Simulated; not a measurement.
# Ho2H8Cu2, r2SCAN: a self-consistent calculation at fixed positions

Program: an electronic-structure code (development build), plane waves with its own PAW datasets. The cell is a known structure type with other elements put in, at an estimated volume. It was generated, and needn't be a real material.

## Input

Lengths are in Å, energies in eV and positions fractional. Keys for the starting density, mixing and convergence are left out.

```yaml
crystal:
  lattice:
    - [0.0, 5.10162369, 0.0]
    - [5.10162369, 0.0, 0.0]
    - [2.55081184, 2.55081184, -5.76409267]
  atoms:
    - { symbol: Ho, position: [0.5, 0.5, 0.0] }
    - { symbol: Ho, position: [0.25, 0.75, 0.5] }
    - { symbol: H, position: [0.311, 0.909, 0.65] }
    - { symbol: H, position: [0.659, 0.289, 0.15] }
    - { symbol: H, position: [0.039, 0.441, 0.65] }
    - { symbol: H, position: [0.191, 0.561, 0.15] }
    - { symbol: H, position: [0.439, 0.341, 0.85] }
    - { symbol: H, position: [0.091, 0.961, 0.35] }
    - { symbol: H, position: [0.711, 0.809, 0.85] }
    - { symbol: H, position: [0.559, 0.689, 0.35] }
    - { symbol: Cu, position: [0.0, 0.0, 0.0] }
    - { symbol: Cu, position: [0.75, 0.25, 0.5] }
kpoints:
  mp_grid: { grid: [4, 4, 3], shift: [0.0, 0.0, 0.0] }
magnetization:
  spin_polarized: false
scf:
  occupations: { method: fermi_dirac }
  lower_state_search: standard
hamiltonian:
  pseudopotentials: { kind: paw }
  xc: r2scan
basis:
  ecutwfc: 500
```

## Result

- Free energy: -36033.9890 eV per cell, -3002.8324 eV per atom (its zero depends on the PAW datasets)
- Energy extrapolated to zero smearing: -36033.6723 eV per cell
- Valence electrons: 88
- k-points at the start of the run: 26
- Spin: not polarised

Electrons near each atom are the smooth valence density's integral over a sphere (radii in Å: Ho 1.40, H 0.66, Cu 1.40). The spheres may overlap, only waves up to 11 Å⁻¹ are summed, and the values aren't ionic charges.

| Atom | Electrons |
|---|---|
| Ho 1 | 19.61 |
| Ho 2 | 19.61 |
| H 3 | 0.76 |
| H 4 | 0.76 |
| H 5 | 0.76 |
| H 6 | 0.76 |
| H 7 | 0.76 |
| H 8 | 0.76 |
| H 9 | 0.76 |
| H 10 | 0.76 |
| Cu 11 | 17.79 |
| Cu 12 | 17.79 |

Long-wave Fourier components of the smooth valence density, as its integral over the cell times exp(-iG·r), in electrons:

| h k l | d, Å | Re | Im |
|---|---|---|---|
| 0 1 0 | 4.665 | -0.91 | 0.91 |
| 1 0 0 | 4.665 | -0.88 | -0.88 |
| 0 1 1 | 4.665 | -0.89 | -0.89 |
| 1 0 1 | 4.665 | -0.91 | 0.91 |
| 1 1 1 | 3.607 | 0.00 | -0.03 |
| 0 1 -1 | 3.069 | -0.16 | -0.16 |
| 1 0 -1 | 3.069 | -0.16 | 0.16 |
| 0 1 2 | 3.069 | -0.18 | 0.18 |
| 1 0 2 | 3.069 | -0.17 | -0.17 |
| 1 1 0 | 3.058 | 57.1 | 0.00 |
| 1 1 2 | 3.058 | 57.1 | 0.00 |
| 1 -1 1 | 3.058 | 57.1 | 0.00 |
| 1 -1 -1 | 3.058 | 57.1 | 0.00 |
| 0 0 2 | 2.882 | 52.9 | 0.00 |

This state isn't known to be the ground state.
